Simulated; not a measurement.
# Ca4Co2Ge6, a composed functional +U: a self-consistent calculation at fixed positions

Program: an electronic-structure code (development build), plane waves with its own PAW datasets. The cell is a known structure type with other elements put in, at an estimated volume. It was generated, and needn't be a real material.

## Input

Lengths are in Å, energies in eV and positions fractional. Keys for the starting density, mixing and convergence are left out.

```yaml
crystal:
  lattice:
    - [8.4636074, 0.0, 0.0]
    - [-4.23180319, 7.32970227, 0.0]
    - [0.0, 0.0, 4.22459408]
  atoms:
    - { symbol: Ca, position: [0.0, 0.0, 0.5] }
    - { symbol: Ca, position: [0.5, 0.5, 0.0] }
    - { symbol: Ca, position: [0.0, 0.5, 0.0] }
    - { symbol: Ca, position: [0.5, 0.0, 0.0] }
    - { symbol: Co, position: [0.3333, 0.6667, 0.0] }
    - { symbol: Co, position: [0.6666, 0.3333, 0.0] }
    - { symbol: Ge, position: [0.165, 0.33, 0.0] }
    - { symbol: Ge, position: [0.835, 0.165, 0.0] }
    - { symbol: Ge, position: [0.67, 0.835, 0.0] }
    - { symbol: Ge, position: [0.835, 0.67, 0.0] }
    - { symbol: Ge, position: [0.165, 0.835, 0.0] }
    - { symbol: Ge, position: [0.33, 0.165, 0.0] }
kpoints:
  mp_grid: { grid: [3, 3, 4], shift: [0.0, 0.0, 0.5] }
magnetization:
  spin_polarized: false
scf:
  occupations: { method: methfessel_paxton, width: 0.2839 }
  lower_state_search: "off"
hamiltonian:
  pseudopotentials: { kind: paw }
  xc: { exchange: { pbe: 0.38, b88: 0.62 }, correlation: lyp }
  hubbard:
    projectors: all-electron-ortho-atomic
    sites: [{ species: Co, l: d, u_eff: 4.54 }]
basis:
  ecutwfc: 420
```

## Result

- Free energy: -43339.1018 eV per cell, -3611.5918 eV per atom (its zero depends on the PAW datasets)
- Energy extrapolated to zero smearing: -43339.1193 eV per cell
- Valence electrons: 158
- k-points at the start of the run: 8
- Spin: not polarised

Electrons near each atom are the smooth valence density's integral over a sphere (radii in Å: Ca 1.40, Co 1.39, Ge 1.40). The spheres may overlap, only waves up to 11 Å⁻¹ are summed, and the values aren't ionic charges.

| Atom | Electrons |
|---|---|
| Ca 1 | 8.46 |
| Ca 2 | 9.24 |
| Ca 3 | 9.24 |
| Ca 4 | 9.24 |
| Co 5 | 16.98 |
| Co 6 | 16.98 |
| Ge 7 | 13.38 |
| Ge 8 | 13.38 |
| Ge 9 | 13.38 |
| Ge 10 | 13.38 |
| Ge 11 | 13.38 |
| Ge 12 | 13.38 |

Eigenvalues of the Hubbard occupation matrices (for one spin):

- Co 5 3d: 0.80 0.80 0.86 0.86 0.92
- Co 6 3d: 0.80 0.80 0.86 0.86 0.92

Long-wave Fourier components of the smooth valence density, as its integral over the cell times exp(-iG·r), in electrons:

| h k l | d, Å | Re | Im |
|---|---|---|---|
| 0 1 0 | 7.330 | -2.33 | 0.00 |
| 1 -1 0 | 7.330 | -2.34 | -0.01 |
| 1 0 0 | 7.330 | -2.34 | -0.01 |
| 1 1 0 | 4.232 | 6.51 | 0.01 |
| 1 -2 0 | 4.232 | 6.51 | 0.01 |
| 2 -1 0 | 4.232 | 6.51 | 0.02 |
| 0 0 1 | 4.225 | 112 | 0.00 |
| 0 2 0 | 3.665 | -20.4 | 0.00 |
| 2 -2 0 | 3.665 | -20.4 | -0.01 |
| 2 0 0 | 3.665 | -20.4 | -0.01 |
| 0 1 1 | 3.660 | -15.6 | 0.00 |
| 0 1 -1 | 3.660 | -15.6 | 0.00 |
| 1 -1 1 | 3.660 | -15.6 | 0.00 |
| 1 -1 -1 | 3.660 | -15.6 | 0.00 |

This state isn't known to be the ground state.
